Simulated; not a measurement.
# V2F8Mo, PBE: a self-consistent calculation at fixed positions

Program: an electronic-structure code (development build), plane waves with its own PAW datasets. The cell is a known structure type with other elements put in, then strained and with its atoms displaced. It was generated, and needn't be a real material.

## Input

Lengths are in Å, energies in eV and positions fractional. Keys for the starting density, mixing and convergence are left out.

```yaml
crystal:
  lattice:
    - [0.125725, 3.818775, 0.101173]
    - [10.360464, -1.572501, -0.323195]
    - [0.116069, -0.115427, -4.385926]
  atoms:
    - { symbol: V, position: [0.171972, 0.361897, 0.070808] }
    - { symbol: V, position: [0.807801, 0.634166, 0.046025] }
    - { symbol: F, position: [0.16931, 0.373267, 0.509613] }
    - { symbol: F, position: [0.76007, 0.614476, 0.443718] }
    - { symbol: F, position: [0.084724, 0.181878, 0.922097] }
    - { symbol: F, position: [0.872143, 0.810784, 0.937254] }
    - { symbol: Mo, position: [0.989094, 0.994536, 0.983037] }
    - { symbol: F, position: [0.698627, 0.411397, 0.922808] }
    - { symbol: F, position: [0.34035, 0.59203, 0.91553] }
    - { symbol: F, position: [0.976535, 0.990497, 0.414576] }
    - { symbol: F, position: [0.461965, 0.989315, 0.088437] }
kpoints:
  mp_grid: { grid: [5, 2, 4], shift: [0.5, 0.0, 0.5] }
magnetization:
  spin_polarized: false
scf:
  occupations: { method: fermi_dirac }
  lower_state_search: "off"
hamiltonian:
  pseudopotentials: { kind: paw }
  xc: pbe
basis:
  ecutwfc: 420
```

## Result

- Free energy: -17247.0304 eV per cell, -1567.9119 eV per atom (its zero depends on the PAW datasets)
- Energy extrapolated to zero smearing: -17246.7198 eV per cell
- Valence electrons: 96
- k-points at the start of the run: 20
- Spin: not polarised

Electrons near each atom are the smooth valence density's integral over a sphere (radii in Å: V 1.40, F 0.96, Mo 1.40). The spheres may overlap, only waves up to 11 Å⁻¹ are summed, and the values aren't ionic charges.

| Atom | Electrons |
|---|---|
| V 1 | 12.11 |
| V 2 | 12.92 |
| F 3 | 6.67 |
| F 4 | 6.72 |
| F 5 | 6.74 |
| F 6 | 6.79 |
| Mo 7 | 13.29 |
| F 8 | 6.70 |
| F 9 | 6.72 |
| F 10 | 6.73 |
| F 11 | 6.81 |

Long-wave Fourier components of the smooth valence density, as its integral over the cell times exp(-iG·r), in electrons:

| h k l | d, Å | Re | Im |
|---|---|---|---|
| 0 1 0 | 10.395 | -5.53 | 0.94 |
| 0 2 0 | 5.197 | 18.1 | 1.88 |
| 0 0 1 | 4.376 | 38.6 | -2.99 |
| 0 1 1 | 4.116 | 2.85 | -0.81 |
| 0 1 -1 | 3.956 | 0.35 | 4.02 |
| 1 0 0 | 3.792 | 24.7 | 3.25 |
| 1 -1 0 | 3.702 | 31.2 | 2.61 |
| 0 3 0 | 3.465 | 33.3 | 3.72 |
| 0 2 1 | 3.443 | 2.98 | -6.00 |
| 1 1 0 | 3.437 | -11.4 | -5.42 |
| 0 2 -1 | 3.260 | 2.02 | 4.92 |
| 1 -2 0 | 3.247 | -12.8 | -3.52 |
| 1 0 -1 | 2.932 | 4.57 | 1.38 |
| 1 -1 -1 | 2.920 | 9.14 | -2.06 |

This state isn't known to be the ground state.
